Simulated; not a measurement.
# V2Ga2Br6, r2SCAN: a self-consistent calculation at fixed positions

Program: an electronic-structure code (development build), plane waves with its own PAW datasets. The cell is a known structure type with other elements put in, at an estimated volume. It was generated, and needn't be a real material.

## Input

Lengths are in Å, energies in eV and positions fractional. Keys for the starting density, mixing and convergence are left out.

```yaml
crystal:
  lattice:
    - [6.96488, 0.0, 0.0]
    - [-3.48244, 6.031767, 0.0]
    - [0.0, 0.0, 5.904353]
  atoms:
    - { symbol: V, position: [0.0, 0.0, 0.0] }
    - { symbol: V, position: [0.0, 0.0, 0.5] }
    - { symbol: Ga, position: [0.3333, 0.6667, 0.75] }
    - { symbol: Ga, position: [0.6666, 0.3333, 0.25] }
    - { symbol: Br, position: [0.1666, 0.3332, 0.25] }
    - { symbol: Br, position: [0.8334, 0.1666, 0.75] }
    - { symbol: Br, position: [0.6668, 0.8334, 0.25] }
    - { symbol: Br, position: [0.8334, 0.6668, 0.75] }
    - { symbol: Br, position: [0.1666, 0.8334, 0.25] }
    - { symbol: Br, position: [0.3332, 0.1666, 0.75] }
kpoints:
  mp_grid: { grid: [3, 3, 3], shift: [0.0, 0.0, 0.0] }
magnetization:
  spin_polarized: false
scf:
  occupations: { method: gaussian, width: 0.0128 }
  lower_state_search: "off"
hamiltonian:
  pseudopotentials: { kind: paw }
  xc: r2scan
basis:
  ecutwfc: 500
```

## Result

- Free energy: -30176.5987 eV per cell, -3017.6599 eV per atom (its zero depends on the PAW datasets)
- Energy extrapolated to zero smearing: -30176.5964 eV per cell
- Valence electrons: 94
- k-points at the start of the run: 8
- Spin: not polarised

Electrons near each atom are the smooth valence density's integral over a sphere (radii in Å: V 1.40, Ga 1.40, Br 1.40). The spheres may overlap, only waves up to 11 Å⁻¹ are summed, and the values aren't ionic charges.

| Atom | Electrons |
|---|---|
| V 1 | 12.35 |
| V 2 | 12.35 |
| Ga 3 | 11.38 |
| Ga 4 | 11.38 |
| Br 5 | 6.20 |
| Br 6 | 6.19 |
| Br 7 | 6.19 |
| Br 8 | 6.20 |
| Br 9 | 6.19 |
| Br 10 | 6.19 |

Long-wave Fourier components of the smooth valence density, as its integral over the cell times exp(-iG·r), in electrons:

| h k l | d, Å | Re | Im |
|---|---|---|---|
| 0 1 0 | 6.032 | 17.0 | 0.00 |
| 1 0 0 | 6.032 | 17.0 | 0.00 |
| 1 -1 0 | 6.032 | 17.0 | 0.00 |
| 0 1 1 | 4.219 | -10.2 | 0.00 |
| 0 1 -1 | 4.219 | 10.2 | 0.00 |
| 1 0 1 | 4.219 | 10.2 | 0.01 |
| 1 0 -1 | 4.219 | -10.2 | -0.01 |
| 1 -1 1 | 4.219 | -10.2 | -0.01 |
| 1 -1 -1 | 4.219 | 10.2 | 0.01 |
| 1 1 0 | 3.482 | 30.2 | 0.01 |
| 1 -2 0 | 3.482 | 30.2 | 0.01 |
| 2 -1 0 | 3.482 | 30.2 | 0.01 |
| 0 2 0 | 3.016 | -0.86 | 0.00 |
| 2 0 0 | 3.016 | -0.85 | -0.01 |

This state isn't known to be the ground state.
